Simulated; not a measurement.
# Lu4N4, r2SCAN: a self-consistent calculation at fixed positions

Program: an electronic-structure code (development build), plane waves with its own PAW datasets. The cell is strained, with displaced atoms. It was generated, and needn't be a real material. It carries a charge of +1 e.

## Input

Lengths are in Å, energies in eV and positions fractional. Keys for the starting density, mixing and convergence are left out.

```yaml
crystal:
  lattice:
    - [-2.322637, 0.005682, 2.308606]
    - [2.32118, -4.642481, 2.295784]
    - [2.297996, 4.630661, 2.295329]
  atoms:
    - { symbol: Lu, position: [0.000497, 0.011785, 0.995743] }
    - { symbol: Lu, position: [0.033132, 0.508808, 0.49719] }
    - { symbol: Lu, position: [0.509445, 0.00471, 0.503349] }
    - { symbol: Lu, position: [0.487057, 0.505671, 0.989232] }
    - { symbol: "N", position: [0.996588, 0.244105, 0.752022] }
    - { symbol: "N", position: [0.018577, 0.741554, 0.274838] }
    - { symbol: "N", position: [0.543056, 0.251159, 0.256843] }
    - { symbol: "N", position: [0.485359, 0.747451, 0.755186] }
kpoints:
  mp_grid: { grid: [6, 4, 4], shift: [0.5, 0.5, 0.0] }
magnetization:
  spin_polarized: false
scf:
  occupations: { method: fermi_dirac }
  lower_state_search: "off"
hamiltonian:
  pseudopotentials: { kind: paw }
  xc: r2scan
total_charge: 1
basis:
  ecutwfc: 500
```

## Result

- Free energy: -60547.5764 eV per cell, -7568.4471 eV per atom (its zero depends on the PAW datasets)
- Energy extrapolated to zero smearing: -60547.5213 eV per cell
- Valence electrons: 119
- k-points at the start of the run: 48
- Spin: not polarised

Electrons near each atom are the smooth valence density's integral over a sphere (radii in Å: Lu 1.40, N 1.02). The spheres may overlap, only waves up to 11 Å⁻¹ are summed, and the values aren't ionic charges.

| Atom | Electrons |
|---|---|
| Lu 1 | 23.19 |
| Lu 2 | 23.31 |
| Lu 3 | 23.22 |
| Lu 4 | 23.18 |
| N 5 | 4.98 |
| N 6 | 4.95 |
| N 7 | 4.93 |
| N 8 | 4.98 |

Long-wave Fourier components of the smooth valence density, as the integral over the cell of the density times exp(-iG·r), in electrons:

| h k l | d, Å | Re | Im |
|---|---|---|---|
| 0 1 0 | 5.338 | -0.21 | -0.28 |
| 0 0 1 | 5.321 | -0.77 | 2.17 |
| 0 1 -1 | 4.636 | 0.05 | -2.07 |
| 1 0 0 | 3.275 | -0.16 | -3.90 |
| 0 1 1 | 3.256 | -0.01 | -1.24 |
| 1 -1 0 | 2.800 | -1.63 | 6.29 |
| 0 2 -1 | 2.796 | 0.19 | -2.30 |
| 1 0 -1 | 2.792 | -0.81 | 2.41 |
| 0 1 -2 | 2.789 | 1.18 | 2.62 |
| 1 0 1 | 2.785 | 0.72 | -0.29 |
| 1 1 0 | 2.783 | 2.27 | 5.11 |
| 1 -1 1 | 2.679 | 51.4 | 3.47 |
| 1 1 -1 | 2.671 | 50.8 | -7.79 |
| 0 2 0 | 2.669 | 51.1 | -6.86 |

This state isn't known to be the ground state.
